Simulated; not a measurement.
# Rh3BTb, PBE: a self-consistent calculation at fixed positions

Program: an electronic-structure code (development build), plane waves with its own PAW datasets. The cell is disordered. It was generated, and needn't be a real material.

## Input

Lengths are in Å, energies in eV and positions fractional. Keys for the starting density, mixing and convergence are left out.

```yaml
crystal:
  lattice:
    - [4.503648, -0.706108, 0.031475]
    - [-0.255211, 4.454749, 0.494936]
    - [-0.387556, 0.232787, 4.104142]
  atoms:
    - { symbol: Rh, position: [0.614659, 0.893674, 0.45311] }
    - { symbol: Rh, position: [0.941941, 0.822011, 0.046778] }
    - { symbol: Rh, position: [0.16178, 0.078257, 0.529147] }
    - { symbol: B, position: [0.824923, 0.26341, 0.066409] }
    - { symbol: Tb, position: [0.363685, 0.479383, 0.979126] }
kpoints:
  mp_grid: { grid: [4, 4, 5], shift: [0.0, 0.0, 0.0] }
magnetization:
  spin_polarized: false
scf:
  occupations: { method: fermi_dirac }
  lower_state_search: "off"
hamiltonian:
  pseudopotentials: { kind: paw }
  xc: pbe
basis:
  ecutwfc: 420
```

## Result

- Free energy: -29301.7123 eV per cell, -5860.3425 eV per atom (its zero depends on the PAW datasets)
- Energy extrapolated to zero smearing: -29301.3096 eV per cell
- Valence electrons: 73
- k-points at the start of the run: 42
- Spin: not polarised

Electrons near each atom are the smooth valence density's integral over a sphere (radii in Å: Rh 1.40, B 1.15, Tb 1.40). The spheres may overlap, only waves up to 11 Å⁻¹ are summed, and the values aren't ionic charges.

| Atom | Electrons |
|---|---|
| Rh 1 | 16.49 |
| Rh 2 | 16.60 |
| Rh 3 | 16.55 |
| B 4 | 2.68 |
| Tb 5 | 17.18 |

Long-wave Fourier components of the smooth valence density, as its integral over the cell times exp(-iG·r), in electrons:

| h k l | d, Å | Re | Im |
|---|---|---|---|
| 1 0 0 | 4.450 | 0.93 | -7.00 |
| 0 1 0 | 4.337 | 13.6 | 10.2 |
| 0 0 1 | 4.061 | 2.95 | -4.16 |
| 1 -1 0 | 3.465 | 24.9 | 6.73 |
| 0 1 1 | 3.224 | -20.2 | 1.63 |
| 1 0 -1 | 3.095 | -1.75 | -1.03 |
| 1 0 1 | 2.912 | 10.8 | -2.51 |
| 1 -1 -1 | 2.892 | 6.50 | -5.07 |
| 1 1 0 | 2.839 | -1.51 | 9.09 |
| 0 1 -1 | 2.758 | -27.5 | 8.13 |
| 1 -1 1 | 2.437 | 7.56 | -1.63 |
| 1 1 1 | 2.398 | 17.1 | 26.3 |
| 1 1 -1 | 2.261 | 10.4 | 19.3 |
| 2 0 0 | 2.225 | 1.63 | -0.41 |

This state isn't known to be the ground state.
